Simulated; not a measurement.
# Cr2Mn2F10, PBE: a self-consistent calculation at fixed positions

Program: an electronic-structure code (development build), plane waves with its own PAW datasets. The cell is a slab in vacuum. It was generated, and needn't be a real material.

## Input

Lengths are in Å, energies in eV and positions fractional. Keys for the starting density, mixing and convergence are left out.

```yaml
crystal:
  lattice:
    - [5.523737, 0.0, 0.0]
    - [2.657888, -7.06487, 0.0]
    - [0.0, 0.0, 12.526747]
  atoms:
    - { symbol: Cr, position: [0.243234, 0.143742, 0.362312] }
    - { symbol: Cr, position: [0.201527, 0.679021, 0.33554] }
    - { symbol: Mn, position: [0.608664, 0.789189, 0.139827] }
    - { symbol: Mn, position: [0.569459, 0.315271, 0.136682] }
    - { symbol: F, position: [0.150793, 0.929893, 0.394217] }
    - { symbol: F, position: [0.274381, 0.415352, 0.297729] }
    - { symbol: F, position: [0.800439, 0.066856, 0.068952] }
    - { symbol: F, position: [0.6675, 0.505952, 0.026017] }
    - { symbol: F, position: [0.368646, 0.070467, 0.202407] }
    - { symbol: F, position: [0.499858, 0.650305, 0.222614] }
    - { symbol: F, position: [0.29632, 0.913805, 0.012206] }
    - { symbol: F, position: [0.900224, 0.700311, 0.238217] }
    - { symbol: F, position: [0.856478, 0.214467, 0.264543] }
    - { symbol: F, position: [0.249948, 0.441328, 0.040722] }
kpoints:
  mp_grid: { grid: [4, 3, 1], shift: [0.0, 0.0, 0.0] }
magnetization:
  spin_polarized: false
scf:
  occupations: { method: fermi_dirac }
  lower_state_search: "off"
hamiltonian:
  pseudopotentials: { kind: paw }
  xc: pbe
basis:
  ecutwfc: 420
```

## Result

- Free energy: -22622.2154 eV per cell, -1615.8725 eV per atom (its zero depends on the PAW datasets)
- Energy extrapolated to zero smearing: -22621.5840 eV per cell
- Valence electrons: 128
- k-points at the start of the run: 7
- Spin: not polarised

Electrons near each atom are the smooth valence density's integral over a sphere (radii in Å: Cr 1.40, Mn 1.40, F 0.96). The spheres may overlap, only waves up to 11 Å⁻¹ are summed, and the values aren't ionic charges.

| Atom | Electrons |
|---|---|
| Cr 1 | 12.94 |
| Cr 2 | 13.24 |
| Mn 3 | 14.54 |
| Mn 4 | 13.80 |
| F 5 | 6.71 |
| F 6 | 6.67 |
| F 7 | 6.54 |
| F 8 | 6.52 |
| F 9 | 6.60 |
| F 10 | 6.75 |
| F 11 | 6.49 |
| F 12 | 6.68 |
| F 13 | 6.60 |
| F 14 | 6.52 |

Long-wave Fourier components of the smooth valence density, as its integral over the cell times exp(-iG·r), in electrons:

| h k l | d, Å | Re | Im |
|---|---|---|---|
| 0 0 1 | 12.527 | 26.0 | -88.3 |
| 0 1 0 | 7.065 | 1.07 | 2.47 |
| 0 0 2 | 6.263 | -18.1 | -10.2 |
| 0 1 1 | 6.154 | -4.93 | -0.09 |
| 0 1 -1 | 6.154 | -9.40 | -0.73 |
| 1 0 0 | 5.170 | -19.0 | -18.1 |
| 1 1 0 | 5.119 | 7.52 | -3.90 |
| 1 0 1 | 4.779 | -35.4 | 36.4 |
| 1 0 -1 | 4.779 | -12.0 | 12.1 |
| 1 1 1 | 4.738 | 2.46 | -2.37 |
| 1 1 -1 | 4.738 | 0.53 | 0.93 |
| 0 1 2 | 4.687 | 3.77 | 1.91 |
| 0 1 -2 | 4.687 | 5.18 | -8.60 |
| 0 0 3 | 4.176 | 17.6 | -13.1 |

This state isn't known to be the ground state.
